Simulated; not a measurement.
# Br4Zn2, a composed functional: a self-consistent calculation at fixed positions

Program: an electronic-structure code (development build), plane waves with its own PAW datasets. The cell is a known structure type with other elements put in, at an estimated volume. It was generated, and needn't be a real material.

## Input

Lengths are in Å, energies in eV and positions fractional. Keys for the starting density, mixing and convergence are left out.

```yaml
crystal:
  lattice:
    - [1.936537, 3.35418, 0.0]
    - [-1.936537, 3.35418, 0.0]
    - [0.0, 0.0, 12.208204]
  atoms:
    - { symbol: Br, position: [0.3333, 0.3334, 0.0] }
    - { symbol: Br, position: [0.6666, 0.6667, 0.5] }
    - { symbol: Zn, position: [0.3333, 0.3334, 0.375] }
    - { symbol: Zn, position: [0.6666, 0.6667, 0.875] }
    - { symbol: Br, position: [0.0, 0.0, 0.25] }
    - { symbol: Br, position: [0.0, 0.0, 0.75] }
kpoints:
  mp_grid: { grid: [5, 5, 2], shift: [0.0, 0.0, 0.0] }
magnetization:
  spin_polarized: false
scf:
  occupations: { method: fermi_dirac, width: 0.1461 }
  lower_state_search: "off"
hamiltonian:
  pseudopotentials: { kind: paw }
  xc: { exchange: { rpbe: 0.15, rpw86: 0.85 }, correlation: lda }
basis:
  ecutwfc: 420
```

## Result

- Free energy: -18174.1495 eV per cell, -3029.0249 eV per atom (its zero depends on the PAW datasets)
- Energy extrapolated to zero smearing: -18174.1494 eV per cell
- Valence electrons: 52
- k-points at the start of the run: 18
- Spin: not polarised

Electrons near each atom are the smooth valence density's integral over a sphere (radii in Å: Br 1.40, Zn 1.40). The spheres may overlap, only waves up to 11 Å⁻¹ are summed, and the values aren't ionic charges.

| Atom | Electrons |
|---|---|
| Br 1 | 6.10 |
| Br 2 | 6.10 |
| Zn 3 | 10.92 |
| Zn 4 | 10.92 |
| Br 5 | 6.08 |
| Br 6 | 6.08 |

Long-wave Fourier components of the smooth valence density, as the integral over the cell of the density times exp(-iG·r), in electrons:

| h k l | d, Å | Re | Im |
|---|---|---|---|
| 0 0 2 | 6.104 | 0.00 | 21.3 |
| 0 1 0 | 3.354 | -5.39 | 0.00 |
| 1 0 0 | 3.354 | -5.39 | 0.00 |
| 1 1 0 | 3.354 | -5.38 | 0.00 |
| 0 1 1 | 3.234 | -10.6 | 4.97 |
| 0 1 -1 | 3.234 | 10.6 | 4.97 |
| 1 0 1 | 3.234 | -10.6 | 4.97 |
| 1 0 -1 | 3.234 | 10.6 | 4.97 |
| 1 1 1 | 3.234 | 10.6 | -4.97 |
| 1 1 -1 | 3.234 | -10.6 | -4.97 |
| 0 0 4 | 3.052 | -5.10 | 0.00 |
| 0 1 2 | 2.940 | -8.34 | -8.26 |
| 0 1 -2 | 2.940 | -8.34 | 8.27 |
| 1 0 2 | 2.940 | -8.34 | -8.27 |

This state isn't known to be the ground state.
